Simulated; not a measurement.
# Ag2F10Cl, r2SCAN: a self-consistent calculation at fixed positions

Program: an electronic-structure code (development build), plane waves with its own PAW datasets. The cell is a crystal's, with a point defect. It was generated, and needn't be a real material.

## Input

Lengths are in Å, energies in eV and positions fractional. Keys for the starting density, mixing and convergence are left out.

```yaml
crystal:
  lattice:
    - [0.035817, 5.823787, 0.03546]
    - [5.955138, 0.035817, 0.016097]
    - [2.980444, 2.896686, -5.482969]
  atoms:
    - { symbol: Ag, position: [0.245596, 0.256767, 0.509917] }
    - { symbol: Ag, position: [0.757545, 0.72647, 0.509551] }
    - { symbol: F, position: [0.537571, 0.037649, 0.246154] }
    - { symbol: F, position: [0.08358, 0.225288, 0.236586] }
    - { symbol: F, position: [0.223937, 0.717315, 0.232161] }
    - { symbol: F, position: [0.706898, 0.568003, 0.250838] }
    - { symbol: F, position: [0.961259, 0.791284, 0.755089] }
    - { symbol: F, position: [0.449893, 0.963459, 0.761398] }
    - { symbol: F, position: [0.28694, 0.427664, 0.766896] }
    - { symbol: F, position: [0.817689, 0.280816, 0.768363] }
    - { symbol: F, position: [0.502428, 0.003744, 0.007785] }
    - { symbol: F, position: [0.002335, 0.488645, 0.018296] }
    - { symbol: Cl, position: [0.613091, 0.419762, 0.04641] }
kpoints:
  mp_grid: { grid: [4, 4, 3], shift: [0.5, 0.5, 0.5] }
magnetization:
  spin_polarized: false
scf:
  occupations: { method: fermi_dirac, width: 0.0413 }
  lower_state_search: "off"
hamiltonian:
  pseudopotentials: { kind: paw }
  xc: r2scan
total_charge: 1
basis:
  ecutwfc: 500
```

## Result

- Free energy: -24360.3879 eV per cell, -1873.8760 eV per atom (its zero depends on the PAW datasets)
- Energy extrapolated to zero smearing: -24360.3435 eV per cell
- Valence electrons: 114
- k-points at the start of the run: 24
- Spin: not polarised

Electrons near each atom are the smooth valence density's integral over a sphere (radii in Å: Ag 1.40, F 0.96, Cl 1.28). The spheres may overlap, only waves up to 11 Å⁻¹ are summed, and the values aren't ionic charges.

| Atom | Electrons |
|---|---|
| Ag 1 | 17.45 |
| Ag 2 | 17.43 |
| F 3 | 6.47 |
| F 4 | 6.43 |
| F 5 | 6.43 |
| F 6 | 6.48 |
| F 7 | 6.46 |
| F 8 | 6.42 |
| F 9 | 6.44 |
| F 10 | 6.48 |
| F 11 | 6.30 |
| F 12 | 6.32 |
| Cl 13 | 5.72 |

Long-wave Fourier components of the smooth valence density, as its integral over the cell times exp(-iG·r), in electrons:

| h k l | d, Å | Re | Im |
|---|---|---|---|
| 0 0 1 | 5.508 | -11.2 | -0.49 |
| 0 1 0 | 5.250 | -6.73 | -3.58 |
| 0 1 1 | 5.227 | 0.39 | -0.99 |
| 1 0 0 | 5.174 | -2.67 | 0.58 |
| 1 0 1 | 5.123 | -4.54 | 5.51 |
| 1 1 1 | 4.189 | 10.1 | -0.44 |
| 1 -1 0 | 4.138 | 9.53 | -4.98 |
| 1 1 0 | 3.354 | -38.0 | -3.16 |
| 1 -1 -1 | 3.316 | -36.2 | -1.64 |
| 1 1 2 | 3.314 | -31.1 | 2.03 |
| 1 -1 1 | 3.301 | -37.6 | 1.02 |
| 0 1 -1 | 3.133 | -2.04 | -4.31 |
| 1 0 -1 | 3.123 | -2.81 | -1.59 |
| 0 1 2 | 3.118 | -5.15 | 0.27 |

This state isn't known to be the ground state.
